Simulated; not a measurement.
# C31, r2SCAN: a self-consistent calculation at fixed positions

Program: an electronic-structure code (development build), plane waves with its own PAW datasets. The cell is a crystal's, with a point defect. It was generated, and needn't be a real material.

## Input

Lengths are in Å, energies in eV and positions fractional. Keys for the starting density, mixing and convergence are left out.

```yaml
crystal:
  lattice:
    - [-3.59241508, 3.59241508, 3.59241508]
    - [3.59241508, -3.59241508, 3.59241508]
    - [3.59241508, 3.59241508, -3.59241508]
  atoms:
    - { symbol: C, position: [0.0, 0.25, 0.75] }
    - { symbol: C, position: [0.0, 0.5, 0.5] }
    - { symbol: C, position: [0.0, 0.75, 0.25] }
    - { symbol: C, position: [0.25, 0.0, 0.75] }
    - { symbol: C, position: [0.25, 0.25, 0.5] }
    - { symbol: C, position: [0.25, 0.5, 0.25] }
    - { symbol: C, position: [0.25, 0.75, 0.0] }
    - { symbol: C, position: [0.5, 0.0, 0.5] }
    - { symbol: C, position: [0.5, 0.25, 0.25] }
    - { symbol: C, position: [0.5, 0.5, 0.0] }
    - { symbol: C, position: [0.5, 0.75, 0.75] }
    - { symbol: C, position: [0.75, 0.0, 0.25] }
    - { symbol: C, position: [0.75, 0.25, 0.0] }
    - { symbol: C, position: [0.75, 0.5, 0.75] }
    - { symbol: C, position: [0.75, 0.75, 0.5] }
    - { symbol: C, position: [0.268414961, 0.268414961, 0.268414961], spin: 0.5 }
    - { symbol: C, position: [0.25, 0.5, 0.0] }
    - { symbol: C, position: [0.25, 0.75, 0.75] }
    - { symbol: C, position: [0.25, 0.0, 0.5] }
    - { symbol: C, position: [0.5, 0.25, 0.0] }
    - { symbol: C, position: [0.5, 0.5, 0.75] }
    - { symbol: C, position: [0.5, 0.75, 0.5] }
    - { symbol: C, position: [0.5, 0.0, 0.25] }
    - { symbol: C, position: [0.75, 0.25, 0.75] }
    - { symbol: C, position: [0.75, 0.5, 0.5] }
    - { symbol: C, position: [0.75, 0.75, 0.25] }
    - { symbol: C, position: [0.731585039, 0.0, 0.0], spin: 0.5 }
    - { symbol: C, position: [0.0, 0.25, 0.5] }
    - { symbol: C, position: [0.0, 0.5, 0.25] }
    - { symbol: C, position: [0.0, 0.731585039, 0.0], spin: 0.5 }
    - { symbol: C, position: [0.0, 0.0, 0.731585039], spin: 0.5 }
kpoints:
  mp_grid: { grid: [4, 4, 4], shift: [0.0, 0.0, 0.0] }
magnetization:
  spin_polarized: true
scf:
  occupations: { method: fermi_dirac, width: 0.0322 }
hamiltonian:
  pseudopotentials: { kind: paw }
  xc: r2scan
basis:
  ecutwfc: 500
```

## Result

- Free energy: -7791.4739 eV per cell, -251.3379 eV per atom (its zero depends on the PAW datasets)
- Energy extrapolated to zero smearing: -7791.4658 eV per cell
- Valence electrons: 124
- k-points at the start of the run: 8
- Spin: collinear
- Total spin moment of the cell: about 2.0 μB

Electrons near each atom are the smooth valence density's integral over a sphere (radii in Å: C 1.06). The spheres may overlap, only waves up to 11 Å⁻¹ are summed, and the values aren't ionic charges. The spin moments are the program's own, from other spheres that don't overlap.

| Atom | Electrons | Spin moment, μB |
|---|---|---|
| C 1 | 4.68 | -0.01 |
| C 2 | 4.65 | 0.01 |
| C 3 | 4.68 | -0.01 |
| C 4 | 4.68 | -0.01 |
| C 5 | 4.68 | -0.01 |
| C 6 | 4.68 | -0.01 |
| C 7 | 4.68 | -0.01 |
| C 8 | 4.65 | 0.01 |
| C 9 | 4.68 | -0.01 |
| C 10 | 4.65 | 0.01 |
| C 11 | 4.68 | -0.01 |
| C 12 | 4.68 | -0.01 |
| C 13 | 4.68 | -0.01 |
| C 14 | 4.68 | -0.01 |
| C 15 | 4.68 | -0.01 |
| C 16 | 4.41 | 0.23 |
| C 17 | 4.64 | 0.02 |
| C 18 | 4.64 | 0.02 |
| C 19 | 4.64 | 0.02 |
| C 20 | 4.64 | 0.02 |
| C 21 | 4.64 | 0.02 |
| C 22 | 4.64 | 0.02 |
| C 23 | 4.64 | 0.02 |
| C 24 | 4.64 | 0.02 |
| C 25 | 4.64 | 0.02 |
| C 26 | 4.64 | 0.02 |
| C 27 | 4.41 | 0.23 |
| C 28 | 4.64 | 0.02 |
| C 29 | 4.64 | 0.02 |
| C 30 | 4.41 | 0.23 |
| C 31 | 4.41 | 0.23 |

Long-wave Fourier components of the smooth valence density, as its integral over the cell times exp(-iG·r), in electrons:

| h k l | d, Å | Re | Im |
|---|---|---|---|
| 1 0 0 | 5.080 | -3.90 | 0.00 |
| 0 0 1 | 5.080 | -3.90 | 0.00 |
| 0 1 0 | 5.080 | -3.90 | 0.00 |
| 0 1 -1 | 5.080 | -3.90 | 0.00 |
| 1 0 -1 | 5.080 | -3.90 | 0.00 |
| 1 -1 0 | 5.080 | -3.90 | 0.00 |
| 1 1 -1 | 3.592 | -3.82 | 0.00 |
| 1 -1 1 | 3.592 | -3.82 | 0.00 |
| 1 -1 -1 | 3.592 | -3.82 | 0.00 |
| 1 1 0 | 2.933 | -2.65 | 0.46 |
| 0 1 1 | 2.933 | -2.65 | 0.46 |
| 0 1 -2 | 2.933 | -2.65 | 0.46 |
| 0 2 -1 | 2.933 | -2.65 | -0.46 |
| 1 0 1 | 2.933 | -2.65 | 0.46 |

This state isn't known to be the ground state.
